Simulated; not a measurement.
# H4F4Yb4, PBE +U: a self-consistent calculation at fixed positions

Program: an electronic-structure code (development build), plane waves with its own PAW datasets. The cell is a known structure type with other elements put in, at an estimated volume. It was generated, and needn't be a real material.

## Input

Lengths are in Å, energies in eV and positions fractional. Keys for the starting density, mixing and convergence are left out.

```yaml
crystal:
  lattice:
    - [0.0, 3.76758678, 7.98152403]
    - [-1.63141525, 2.82569256, 0.0]
    - [3.26283051, 1.88379834, -7.98152403]
  atoms:
    - { symbol: H, position: [0.396, 0.604, 0.802] }
    - { symbol: H, position: [0.896, 0.604, 0.302] }
    - { symbol: H, position: [0.104, 0.396, 0.698] }
    - { symbol: H, position: [0.604, 0.396, 0.198] }
    - { symbol: F, position: [0.2786, 0.2214, 0.1107] }
    - { symbol: F, position: [0.7786, 0.2214, 0.6107] }
    - { symbol: F, position: [0.2214, 0.7786, 0.3893] }
    - { symbol: F, position: [0.7214, 0.7786, 0.8893] }
    - { symbol: Yb, position: [0.23446, 0.76554, 0.88277] }
    - { symbol: Yb, position: [0.73446, 0.76554, 0.38277] }
    - { symbol: Yb, position: [0.26554, 0.23446, 0.61723] }
    - { symbol: Yb, position: [0.76554, 0.23446, 0.11723] }
kpoints:
  mp_grid: { grid: [4, 6, 3], shift: [0.5, 0.0, 0.0] }
magnetization:
  spin_polarized: false
scf:
  occupations: { method: fermi_dirac }
hamiltonian:
  pseudopotentials: { kind: paw }
  xc: pbe
  hubbard:
    projectors: all-electron-ortho-atomic
    sites: [{ species: Yb, l: f, u_eff: 5.75 }]
basis:
  ecutwfc: 420
```

## Result

- Free energy: -58481.0895 eV per cell, -4873.4241 eV per atom (its zero depends on the PAW datasets)
- Energy extrapolated to zero smearing: -58481.0676 eV per cell
- Valence electrons: 128
- k-points at the start of the run: 36
- Spin: not polarised

Electrons near each atom are the smooth valence density's integral over a sphere (radii in Å: H 0.66, F 0.96, Yb 1.40). The spheres may overlap, only waves up to 11 Å⁻¹ are summed, and the values aren't ionic charges.

| Atom | Electrons |
|---|---|
| H 1 | 0.85 |
| H 2 | 0.85 |
| H 3 | 0.85 |
| H 4 | 0.85 |
| F 5 | 6.67 |
| F 6 | 6.67 |
| F 7 | 6.67 |
| F 8 | 6.67 |
| Yb 9 | 22.53 |
| Yb 10 | 22.53 |
| Yb 11 | 22.53 |
| Yb 12 | 22.53 |

Eigenvalues of the Hubbard occupation matrices (for one spin):

- Yb 9 4f: 0.97 0.97 0.98 0.99 0.99 0.99 0.99
- Yb 10 4f: 0.97 0.97 0.98 0.99 0.99 0.99 0.99
- Yb 11 4f: 0.97 0.97 0.98 0.99 0.99 0.99 0.99
- Yb 12 4f: 0.97 0.97 0.98 0.99 0.99 0.99 0.99

Long-wave Fourier components of the smooth valence density, as its integral over the cell times exp(-iG·r), in electrons:

| h k l | d, Å | Re | Im |
|---|---|---|---|
| 1 0 -1 | 7.981 | -43.1 | 0.00 |
| 2 0 -2 | 3.991 | -32.6 | 0.00 |
| 1 0 1 | 2.806 | 31.8 | 0.00 |
| 1 1 1 | 2.806 | 31.8 | 0.00 |
| 1 1 -1 | 2.806 | 31.8 | 0.00 |
| 0 0 2 | 2.750 | 7.28 | 0.00 |
| 2 1 0 | 2.750 | 7.28 | 0.00 |
| 0 1 0 | 2.750 | 7.28 | 0.00 |
| 3 0 -3 | 2.660 | 37.9 | 0.00 |
| 2 0 0 | 2.555 | -76.5 | 0.00 |
| 0 1 2 | 2.555 | -76.5 | 0.00 |
| 2 1 -2 | 2.555 | -76.5 | 0.00 |
| 1 0 -3 | 2.434 | -28.2 | 0.00 |
| 1 -1 -1 | 2.434 | -28.2 | 0.00 |

This state isn't known to be the ground state.
